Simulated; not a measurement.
# ThS, Hartree-Fock: a self-consistent calculation at fixed positions

Program: an electronic-structure code (development build), plane waves with its own PAW datasets. The cell is a known structure type with other elements put in, then strained and with its atoms displaced. It was generated, and needn't be a real material.

## Input

Lengths are in Å, energies in eV and positions fractional. Keys for the starting density, mixing and convergence are left out.

```yaml
crystal:
  lattice:
    - [3.564543, 0.00703, -0.036241]
    - [0.00703, 3.518844, 0.012956]
    - [-0.036241, 0.012956, 3.608933]
  atoms:
    - { symbol: Th, position: [0.918342, 0.934981, 0.046224] }
    - { symbol: S, position: [0.487485, 0.42341, 0.510028] }
kpoints:
  mp_grid: { grid: [3, 3, 3], shift: [0, 0, 0] }
magnetization:
  spin_polarized: false
scf:
  occupations: { method: fermi_dirac, width: 0.062 }
hamiltonian:
  pseudopotentials: { kind: paw }
  xc: hf
basis:
  ecutwfc: 420
```

## Result

The hybrid ran on the mesh above. Its free energy and density were then corrected to a 5×5×5 mesh, by adding the change that a PBE run showed between the two meshes.

- Free energy: -13967.0074 eV per cell, -6983.5037 eV per atom (its zero depends on the PAW datasets)
- Valence electrons: 18
- k-points at the start of the run: 14
- Spin: not polarised

Electrons near each atom are the smooth valence density's integral over a sphere (radii in Å: Th 1.40, S 1.32). The spheres may overlap, only waves up to 11 Å⁻¹ are summed, and the values aren't ionic charges.

| Atom | Electrons |
|---|---|
| Th 1 | 8.48 |
| S 2 | 5.58 |

Long-wave Fourier components of the smooth valence density, as its integral over the cell times exp(-iG·r), in electrons:

| h k l | d, Å | Re | Im |
|---|---|---|---|
| 0 0 1 | 3.608 | 1.44 | -1.28 |
| 1 0 0 | 3.564 | 0.98 | 2.27 |
| 0 1 0 | 3.519 | 1.59 | 0.42 |
| 1 0 -1 | 2.562 | 3.57 | 2.00 |
| 0 1 1 | 2.529 | 4.01 | 1.04 |
| 1 0 1 | 2.510 | 4.06 | 0.53 |
| 0 1 -1 | 2.510 | 3.36 | 2.43 |
| 1 1 0 | 2.509 | 2.98 | 2.82 |
| 1 -1 0 | 2.499 | 3.91 | -0.50 |
| 1 -1 -1 | 2.073 | 0.03 | 0.67 |
| 1 1 -1 | 2.069 | -0.36 | 0.37 |
| 1 1 1 | 2.051 | -0.01 | 0.12 |
| 1 -1 1 | 2.036 | 0.14 | 0.21 |
| 0 0 2 | 1.804 | 0.93 | -0.39 |

A later search on this cell and these settings reached a lower state, so the state above isn't the ground state.
